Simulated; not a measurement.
# Ca2IP, PBE: a self-consistent calculation at fixed positions

Program: an electronic-structure code (development build), plane waves with its own PAW datasets. The cell is strained, with displaced atoms. It was generated, and needn't be a real material.

## Input

Lengths are in Å, energies in eV and positions fractional. Keys for the starting density, mixing and convergence are left out.

```yaml
crystal:
  lattice:
    - [4.189401, -0.081514, 0.023616]
    - [-2.165294, 3.632166, -0.060019]
    - [-2.077703, 1.142355, 7.273858]
  atoms:
    - { symbol: Ca, position: [0.249458, 0.787927, 0.688101] }
    - { symbol: Ca, position: [0.772765, 0.217287, 0.316406] }
    - { symbol: I, position: [0.998705, 0.98325, 0.003516] }
    - { symbol: P, position: [0.49008, 0.515674, 0.500728] }
kpoints:
  mp_grid: { grid: [5, 5, 3], shift: [0.5, 0.0, 0.0] }
magnetization:
  spin_polarized: false
scf:
  occupations: { method: fermi_dirac }
  lower_state_search: "off"
hamiltonian:
  pseudopotentials: { kind: paw }
  xc: pbe
basis:
  ecutwfc: 420
```

## Result

- Free energy: -11907.8072 eV per cell, -2976.9518 eV per atom (its zero depends on the PAW datasets)
- Energy extrapolated to zero smearing: -11907.8072 eV per cell
- Valence electrons: 42
- k-points at the start of the run: 38
- Spin: not polarised

Electrons near each atom are the smooth valence density's integral over a sphere (radii in Å: Ca 1.40, I 1.40, P 1.39). The spheres may overlap, only waves up to 11 Å⁻¹ are summed, and the values aren't ionic charges.

| Atom | Electrons |
|---|---|
| Ca 1 | 8.52 |
| Ca 2 | 8.53 |
| I 3 | 15.17 |
| P 4 | 4.65 |

Long-wave Fourier components of the smooth valence density, as the integral over the cell of the density times exp(-iG·r), in electrons:

| h k l | d, Å | Re | Im |
|---|---|---|---|
| 0 0 1 | 7.300 | 4.02 | -0.23 |
| 0 0 2 | 3.650 | 5.56 | -0.29 |
| 1 -1 -1 | 3.615 | 10.4 | -1.41 |
| 0 1 0 | 3.556 | 11.7 | 1.44 |
| 1 -1 0 | 3.512 | 1.89 | -0.05 |
| 1 0 0 | 3.508 | 9.81 | -0.14 |
| 1 0 -1 | 3.387 | 1.92 | 1.16 |
| 0 1 1 | 3.384 | 1.39 | 1.05 |
| 0 1 -1 | 3.038 | 21.3 | 1.08 |
| 1 -1 -2 | 3.022 | 21.9 | -0.43 |
| 1 0 1 | 2.977 | 21.8 | -0.85 |
| 1 -1 1 | 2.849 | 15.0 | -1.87 |
| 1 0 -2 | 2.767 | 15.0 | 0.09 |
| 0 1 2 | 2.741 | 13.6 | 0.47 |

This state isn't known to be the ground state.
